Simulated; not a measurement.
# Si2Cu2Lu2, r2SCAN with spin-orbit coupling: a self-consistent calculation at fixed positions

Program: an electronic-structure code (development build), plane waves with its own PAW datasets. The cell matches entry 1542222 of the Crystallography Open Database, at 0.972 times its volume per atom.

## Input

Lengths are in Å, energies in eV and positions fractional. Keys for the starting density, mixing and convergence are left out.

```yaml
crystal:
  lattice:
    - [2.045797, 3.54342, 0.0]
    - [-2.045797, 3.54342, 0.0]
    - [0.0, 0.0, 6.974534]
  atoms:
    - { symbol: Si, position: [0.3333, 0.3334, 0.75] }
    - { symbol: Si, position: [0.6666, 0.6667, 0.25] }
    - { symbol: Cu, position: [0.3333, 0.3334, 0.25] }
    - { symbol: Cu, position: [0.6666, 0.6667, 0.75] }
    - { symbol: Lu, position: [0.0, 0.0, 0.0] }
    - { symbol: Lu, position: [0.0, 0.0, 0.5] }
kpoints:
  mp_grid: { grid: [5, 5, 3], shift: [0.0, 0.0, 0.5] }
magnetization:
  noncollinear: true
  spin_orbit: true
scf:
  occupations: { method: gaussian, width: 0.015 }
hamiltonian:
  pseudopotentials: { kind: paw_fr }
  xc: r2scan
basis:
  ecutwfc: 500
```

## Result

- Free energy: -43978.7028 eV per cell, -7329.7838 eV per atom (its zero depends on the PAW datasets)
- Energy extrapolated to zero smearing: -43978.7022 eV per cell
- Valence electrons: 96
- k-points at the start of the run: 18
- Spin: spinor wavefunctions, with every site's spin moment under 0.01 μB

Electrons near each atom are the smooth valence density's integral over a sphere (radii in Å: Si 1.40, Cu 1.40, Lu 1.40). The spheres may overlap, only waves up to 11 Å⁻¹ are summed, and the values aren't ionic charges.

| Atom | Electrons |
|---|---|
| Si 1 | 3.58 |
| Si 2 | 3.58 |
| Cu 3 | 18.95 |
| Cu 4 | 18.95 |
| Lu 5 | 22.90 |
| Lu 6 | 22.90 |

Long-wave Fourier components of the smooth valence density, as its integral over the cell times exp(-iG·r), in electrons:

| h k l | d, Å | Re | Im |
|---|---|---|---|
| 0 1 0 | 3.543 | 20.2 | 0.01 |
| 1 0 0 | 3.543 | 20.2 | -0.01 |
| 1 1 0 | 3.543 | 20.2 | 0.00 |
| 0 0 2 | 3.487 | 2.98 | 0.00 |
| 0 1 1 | 3.159 | -23.6 | 0.01 |
| 0 1 -1 | 3.159 | 23.6 | -0.01 |
| 1 0 1 | 3.159 | -23.6 | -0.01 |
| 1 0 -1 | 3.159 | 23.6 | 0.01 |
| 1 1 1 | 3.159 | 23.6 | 0.00 |
| 1 1 -1 | 3.159 | -23.6 | 0.00 |
| 0 1 2 | 2.486 | 44.0 | 0.00 |
| 0 1 -2 | 2.486 | 44.0 | 0.00 |
| 1 0 2 | 2.486 | 44.0 | 0.00 |
| 1 0 -2 | 2.486 | 44.0 | 0.00 |

This state isn't known to be the ground state.
